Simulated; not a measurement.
# Cd3HgP6I2, a composed functional: a self-consistent calculation at fixed positions

Program: an electronic-structure code (development build), plane waves with its own PAW datasets. The cell is a crystal's, with a point defect. It was generated, and needn't be a real material.

## Input

Lengths are in Å, energies in eV and positions fractional. Keys for the starting density, mixing and convergence are left out.

```yaml
crystal:
  lattice:
    - [4.127614, 4.795838, 0.208491]
    - [4.323188, -4.968088, -0.230267]
    - [1.61673, -0.3978, -7.841434]
  atoms:
    - { symbol: Cd, position: [0.167197, 0.859365, 0.989292] }
    - { symbol: Hg, position: [0.874658, 0.188096, 0.496576] }
    - { symbol: Cd, position: [0.643073, 0.352486, 0.941052] }
    - { symbol: Cd, position: [0.395175, 0.646204, 0.412908] }
    - { symbol: P, position: [0.117642, 0.060036, 0.68757] }
    - { symbol: P, position: [0.077414, 0.170286, 0.178] }
    - { symbol: P, position: [0.055176, 0.456814, 0.956008] }
    - { symbol: P, position: [0.436421, 0.068505, 0.446998] }
    - { symbol: P, position: [0.414047, 0.321316, 0.244165] }
    - { symbol: P, position: [0.277168, 0.377373, 0.779396] }
    - { symbol: I, position: [0.647114, 0.884652, 0.960231] }
    - { symbol: I, position: [0.863407, 0.620285, 0.47517] }
kpoints:
  mp_grid: { grid: [3, 3, 3], shift: [0.0, 0.0, 0.0] }
magnetization:
  spin_polarized: false
scf:
  occupations: { method: fermi_dirac }
  lower_state_search: "off"
hamiltonian:
  pseudopotentials: { kind: paw }
  xc: { exchange: r2scan, correlation: pbesol }
basis:
  ecutwfc: 500
```

## Result

- Free energy: -58319.5019 eV per cell, -4859.9585 eV per atom (its zero depends on the PAW datasets)
- Energy extrapolated to zero smearing: -58319.5013 eV per cell
- Valence electrons: 144
- k-points at the start of the run: 14
- Spin: not polarised

Electrons near each atom are the smooth valence density's integral over a sphere (radii in Å: Cd 1.40, Hg 1.40, P 1.39, I 1.40). The spheres may overlap, only waves up to 11 Å⁻¹ are summed, and the values aren't ionic charges.

| Atom | Electrons |
|---|---|
| Cd 1 | 18.60 |
| Hg 2 | 18.61 |
| Cd 3 | 18.62 |
| Cd 4 | 18.50 |
| P 5 | 4.43 |
| P 6 | 4.40 |
| P 7 | 4.67 |
| P 8 | 4.46 |
| P 9 | 4.66 |
| P 10 | 4.55 |
| I 11 | 15.10 |
| I 12 | 15.11 |

Long-wave Fourier components of the smooth valence density, as its integral over the cell times exp(-iG·r), in electrons:

| h k l | d, Å | Re | Im |
|---|---|---|---|
| 0 0 1 | 7.813 | 2.50 | -0.84 |
| 0 1 0 | 6.367 | -2.46 | 3.48 |
| 1 0 0 | 6.237 | -0.80 | 9.89 |
| 0 1 1 | 5.557 | 24.3 | 8.01 |
| 1 0 1 | 5.114 | -20.4 | -1.31 |
| 1 -1 0 | 4.864 | -8.55 | 0.19 |
| 1 0 -1 | 4.665 | -4.41 | -8.74 |
| 0 1 -1 | 4.485 | 8.92 | -2.10 |
| 1 -1 -1 | 4.309 | -10.8 | -26.1 |
| 1 1 0 | 4.136 | 29.7 | -10.8 |
| 1 1 1 | 4.005 | -0.03 | 8.42 |
| 1 -1 1 | 3.970 | 5.22 | -28.4 |
| 0 0 2 | 3.906 | 66.8 | 36.4 |
| 0 1 2 | 3.705 | -6.92 | -0.26 |

This state isn't known to be the ground state.
